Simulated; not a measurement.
# Mg6Ge4, a composed functional: a self-consistent calculation at fixed positions

Program: an electronic-structure code (development build), plane waves with its own PAW datasets. The cell is a known structure type with other elements put in, then strained and with its atoms displaced. It was generated, and needn't be a real material.

## Input

Lengths are in Å, energies in eV and positions fractional. Keys for the starting density, mixing and convergence are left out.

```yaml
crystal:
  lattice:
    - [6.067303, 0.018984, -0.054709]
    - [0.018984, 5.945829, 0.006632]
    - [-0.054709, 0.006632, 6.00991]
  atoms:
    - { symbol: Mg, position: [0.039332, 0.532369, 0.592143] }
    - { symbol: Mg, position: [0.012046, 0.471851, 0.017023] }
    - { symbol: Mg, position: [0.521266, 0.011834, 0.536755] }
    - { symbol: Mg, position: [0.005739, 0.011661, 0.491281] }
    - { symbol: Mg, position: [0.567488, 0.035599, 0.997531] }
    - { symbol: Mg, position: [0.510299, 0.522919, 0.00624] }
    - { symbol: Ge, position: [0.195738, 0.214335, 0.226172] }
    - { symbol: Ge, position: [0.269391, 0.802197, 0.715201] }
    - { symbol: Ge, position: [0.746539, 0.712415, 0.254044] }
    - { symbol: Ge, position: [0.740734, 0.26952, 0.799704] }
kpoints:
  mp_grid: { grid: [3, 3, 3], shift: [0.5, 0.0, 0.0] }
magnetization:
  spin_polarized: false
scf:
  occupations: { method: gaussian, width: 0.0511 }
  lower_state_search: "off"
hamiltonian:
  pseudopotentials: { kind: paw }
  xc: { exchange: r2scan, correlation: pbe }
basis:
  ecutwfc: 500
```

## Result

- Free energy: -28763.1048 eV per cell, -2876.3105 eV per atom (its zero depends on the PAW datasets)
- Energy extrapolated to zero smearing: -28763.1017 eV per cell
- Valence electrons: 116
- k-points at the start of the run: 14
- Spin: not polarised

Electrons near each atom are the smooth valence density's integral over a sphere (radii in Å: Mg 1.40, Ge 1.40). The spheres may overlap, only waves up to 11 Å⁻¹ are summed, and the values aren't ionic charges.

| Atom | Electrons |
|---|---|
| Mg 1 | 9.15 |
| Mg 2 | 9.34 |
| Mg 3 | 9.18 |
| Mg 4 | 9.17 |
| Mg 5 | 9.31 |
| Mg 6 | 9.17 |
| Ge 7 | 13.05 |
| Ge 8 | 13.24 |
| Ge 9 | 13.04 |
| Ge 10 | 13.37 |

Long-wave Fourier components of the smooth valence density, as its integral over the cell times exp(-iG·r), in electrons:

| h k l | d, Å | Re | Im |
|---|---|---|---|
| 1 0 0 | 6.066 | 2.27 | 3.08 |
| 0 0 1 | 6.009 | 4.37 | 4.50 |
| 0 1 0 | 5.946 | 2.53 | -2.36 |
| 1 0 -1 | 4.309 | -15.4 | 12.6 |
| 1 1 0 | 4.260 | -12.7 | -8.22 |
| 1 -1 0 | 4.233 | -15.8 | -0.13 |
| 0 1 1 | 4.231 | -18.6 | -9.36 |
| 1 0 1 | 4.231 | -11.9 | 4.04 |
| 0 1 -1 | 4.222 | -17.6 | -10.9 |
| 1 1 -1 | 3.494 | 4.94 | -34.2 |
| 1 -1 -1 | 3.484 | -3.58 | 49.8 |
| 1 1 1 | 3.457 | -6.31 | 31.7 |
| 1 -1 1 | 3.438 | 2.14 | -43.2 |
| 2 0 0 | 3.033 | 2.44 | -18.5 |

This state isn't known to be the ground state.
